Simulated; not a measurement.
# Ba2I2F2, PBE: a self-consistent calculation at fixed positions

Program: an electronic-structure code (development build), plane waves with its own PAW datasets. The cell is a slab in vacuum. It was generated, and needn't be a real material.

## Input

Lengths are in Å, energies in eV and positions fractional. Keys for the starting density, mixing and convergence are left out.

```yaml
crystal:
  lattice:
    - [8.134929, 0.0, 0.0]
    - [0.021383, 4.830407, 0.0]
    - [0.0, 0.0, 16.69007425]
  atoms:
    - { symbol: Ba, position: [0.162858, 0.233097, 0.42692865] }
    - { symbol: Ba, position: [0.805155, 0.752457, 0.56401158] }
    - { symbol: I, position: [0.634564, 0.256028, 0.42528581] }
    - { symbol: I, position: [0.320011, 0.775414, 0.5747142] }
    - { symbol: F, position: [0.987595, 0.756027, 0.43096427] }
    - { symbol: F, position: [0.972684, 0.253303, 0.56593544] }
kpoints:
  mp_grid: { grid: [3, 4, 1], shift: [0.5, 0.5, 0.0] }
magnetization:
  spin_polarized: false
scf:
  occupations: { method: fermi_dirac }
hamiltonian:
  pseudopotentials: { kind: paw }
  xc: pbe
basis:
  ecutwfc: 420
```

## Result

- Free energy: -28551.3929 eV per cell, -4758.5655 eV per atom (its zero depends on the PAW datasets)
- Energy extrapolated to zero smearing: -28551.3929 eV per cell
- Valence electrons: 68
- k-points at the start of the run: 6
- Spin: not polarised

Electrons near each atom are the smooth valence density's integral over a sphere (radii in Å: Ba 1.40, I 1.40, F 0.96). The spheres may overlap, only waves up to 11 Å⁻¹ are summed, and the values aren't ionic charges.

| Atom | Electrons |
|---|---|
| Ba 1 | 7.27 |
| Ba 2 | 7.28 |
| I 3 | 15.11 |
| I 4 | 15.10 |
| F 5 | 6.66 |
| F 6 | 6.65 |

Long-wave Fourier components of the smooth valence density, as its integral over the cell times exp(-iG·r), in electrons:

| h k l | d, Å | Re | Im |
|---|---|---|---|
| 0 0 1 | 16.690 | -59.9 | -0.59 |
| 0 0 2 | 8.345 | 38.9 | 0.78 |
| 1 0 0 | 8.135 | 3.41 | -0.05 |
| 1 0 1 | 7.312 | 2.50 | 0.64 |
| 1 0 -1 | 7.312 | -9.34 | -0.98 |
| 1 0 2 | 5.825 | -6.68 | -0.77 |
| 1 0 -2 | 5.825 | 13.3 | 2.13 |
| 0 0 3 | 5.563 | -12.6 | -0.44 |
| 0 1 0 | 4.830 | 2.52 | -0.14 |
| 0 1 1 | 4.640 | -13.8 | 0.84 |
| 0 1 -1 | 4.640 | 9.37 | -0.78 |
| 1 0 3 | 4.592 | 8.47 | 0.68 |
| 1 0 -3 | 4.592 | -13.9 | -2.97 |
| 0 1 2 | 4.181 | 20.4 | -1.15 |

This state isn't known to be the ground state.
